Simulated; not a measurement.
# TlAs7, ωPBEh: a self-consistent calculation at fixed positions

Program: an electronic-structure code (development build), plane waves with its own PAW datasets. The cell is a known structure type with other elements put in, then strained and with its atoms displaced. It was generated, and needn't be a real material.

## Input

Lengths are in Å, energies in eV and positions fractional. Keys for the starting density, mixing and convergence are left out.

```yaml
crystal:
  lattice:
    - [4.330521, -0.011214, 0.001427]
    - [-2.174972, 3.856322, -0.022592]
    - [-2.164572, 1.219656, 11.967537]
  atoms:
    - { symbol: Tl, position: [0.505945, 0.51114, 0.504767] }
    - { symbol: As, position: [0.091637, 0.914227, 0.258944] }
    - { symbol: As, position: [0.921704, 0.085477, 0.739205] }
    - { symbol: As, position: [0.308109, 0.688714, 0.908893] }
    - { symbol: As, position: [0.712869, 0.315013, 0.096753] }
    - { symbol: As, position: [0.214352, 0.757711, 0.694936] }
    - { symbol: As, position: [0.764239, 0.242796, 0.30913] }
    - { symbol: As, position: [0.983605, 0.978851, 0.99746] }
kpoints:
  mp_grid: { grid: [3, 3, 1], shift: [0, 0, 0] }
magnetization:
  spin_polarized: false
scf:
  occupations: { method: fermi_dirac }
hamiltonian:
  pseudopotentials: { kind: paw }
  xc: wpbeh
basis:
  ecutwfc: 420
```

## Result

The hybrid ran on the mesh above. Its free energy and density were then corrected to a 5×5×2 mesh, by adding the change that a PBE run showed between the two meshes.

- Free energy: -45431.5771 eV per cell, -5678.9471 eV per atom (its zero depends on the PAW datasets)
- Valence electrons: 118
- k-points at the start of the run: 5
- Spin: not polarised

Electrons near each atom are the smooth valence density's integral over a sphere (radii in Å: Tl 1.40, As 1.40). The spheres may overlap, only waves up to 11 Å⁻¹ are summed, and the values aren't ionic charges.

| Atom | Electrons |
|---|---|
| Tl 1 | 11.14 |
| As 2 | 13.87 |
| As 3 | 13.89 |
| As 4 | 13.89 |
| As 5 | 13.87 |
| As 6 | 14.00 |
| As 7 | 13.98 |
| As 8 | 13.80 |

Long-wave Fourier components of the smooth valence density, as its integral over the cell times exp(-iG·r), in electrons:

| h k l | d, Å | Re | Im |
|---|---|---|---|
| 0 0 1 | 11.975 | 14.3 | 0.29 |
| 0 0 2 | 5.987 | -12.2 | -0.39 |
| 0 0 3 | 3.992 | 23.1 | 0.86 |
| 0 1 0 | 3.833 | 14.7 | 2.20 |
| 1 -1 -1 | 3.760 | 19.3 | -1.46 |
| 0 1 1 | 3.756 | -10.6 | 1.76 |
| 1 0 0 | 3.744 | 19.3 | 1.32 |
| 1 -1 0 | 3.706 | -8.97 | -1.09 |
| 1 0 -1 | 3.690 | -9.75 | -0.51 |
| 0 1 -1 | 3.554 | 31.0 | 1.26 |
| 1 -1 -2 | 3.479 | 31.5 | 2.41 |
| 1 0 1 | 3.467 | 31.6 | 1.69 |
| 0 1 2 | 3.378 | -24.9 | 3.16 |
| 1 -1 1 | 3.356 | -26.2 | 2.70 |

This state isn't known to be the ground state.
